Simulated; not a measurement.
# As2Mo2VC, a composed functional: a self-consistent calculation at fixed positions

Program: an electronic-structure code (development build), plane waves with its own PAW datasets. The cell is a crystal's, with a point defect. It was generated, and needn't be a real material.

## Input

Lengths are in Å, energies in eV and positions fractional. Keys for the starting density, mixing and convergence are left out.

```yaml
crystal:
  lattice:
    - [4.299046, -0.119266, -0.084564]
    - [-0.119266, 4.125548, 0.028326]
    - [-0.108554, 0.036362, 5.338972]
  atoms:
    - { symbol: As, position: [0.54271, 0.499407, 0.307248] }
    - { symbol: As, position: [0.489356, 0.492872, 0.737501] }
    - { symbol: Mo, position: [0.027843, 0.493316, 0.013232] }
    - { symbol: Mo, position: [0.486696, 0.973014, 0.97876] }
    - { symbol: V, position: [0.992305, 0.025689, 0.486918] }
    - { symbol: C, position: [0.9813, 0.991515, 0.969292] }
kpoints:
  mp_grid: { grid: [4, 5, 4], shift: [0.5, 0.5, 0.0] }
magnetization:
  spin_polarized: false
scf:
  occupations: { method: fermi_dirac }
  lower_state_search: "off"
hamiltonian:
  pseudopotentials: { kind: paw }
  xc: { exchange: r2scan, correlation: pbe }
basis:
  ecutwfc: 500
```

## Result

- Free energy: -22827.4990 eV per cell, -3804.5832 eV per atom (its zero depends on the PAW datasets)
- Energy extrapolated to zero smearing: -22827.3886 eV per cell
- Valence electrons: 75
- k-points at the start of the run: 40
- Spin: not polarised

Electrons near each atom are the smooth valence density's integral over a sphere (radii in Å: As 1.40, Mo 1.40, V 1.40, C 1.06). The spheres may overlap, only waves up to 11 Å⁻¹ are summed, and the values aren't ionic charges.

| Atom | Electrons |
|---|---|
| As 1 | 14.41 |
| As 2 | 14.67 |
| Mo 3 | 12.98 |
| Mo 4 | 13.01 |
| V 5 | 11.58 |
| C 6 | 3.96 |

Long-wave Fourier components of the smooth valence density, as its integral over the cell times exp(-iG·r), in electrons:

| h k l | d, Å | Re | Im |
|---|---|---|---|
| 0 0 1 | 5.335 | 9.47 | 1.12 |
| 1 0 0 | 4.291 | -10.6 | 0.59 |
| 0 1 0 | 4.120 | -11.0 | -0.76 |
| 1 0 -1 | 3.410 | -5.26 | -0.21 |
| 1 0 1 | 3.281 | 1.46 | -6.34 |
| 0 1 1 | 3.280 | -1.63 | 3.68 |
| 0 1 -1 | 3.242 | -1.76 | 1.72 |
| 1 -1 0 | 3.059 | 15.0 | 1.85 |
| 1 1 0 | 2.892 | 14.9 | -2.89 |
| 1 -1 -1 | 2.697 | -20.2 | 1.15 |
| 0 0 2 | 2.668 | 6.35 | 7.47 |
| 1 -1 1 | 2.613 | -24.2 | 1.71 |
| 1 1 -1 | 2.562 | -18.5 | 0.92 |
| 1 1 1 | 2.523 | -24.1 | 1.40 |

This state isn't known to be the ground state.
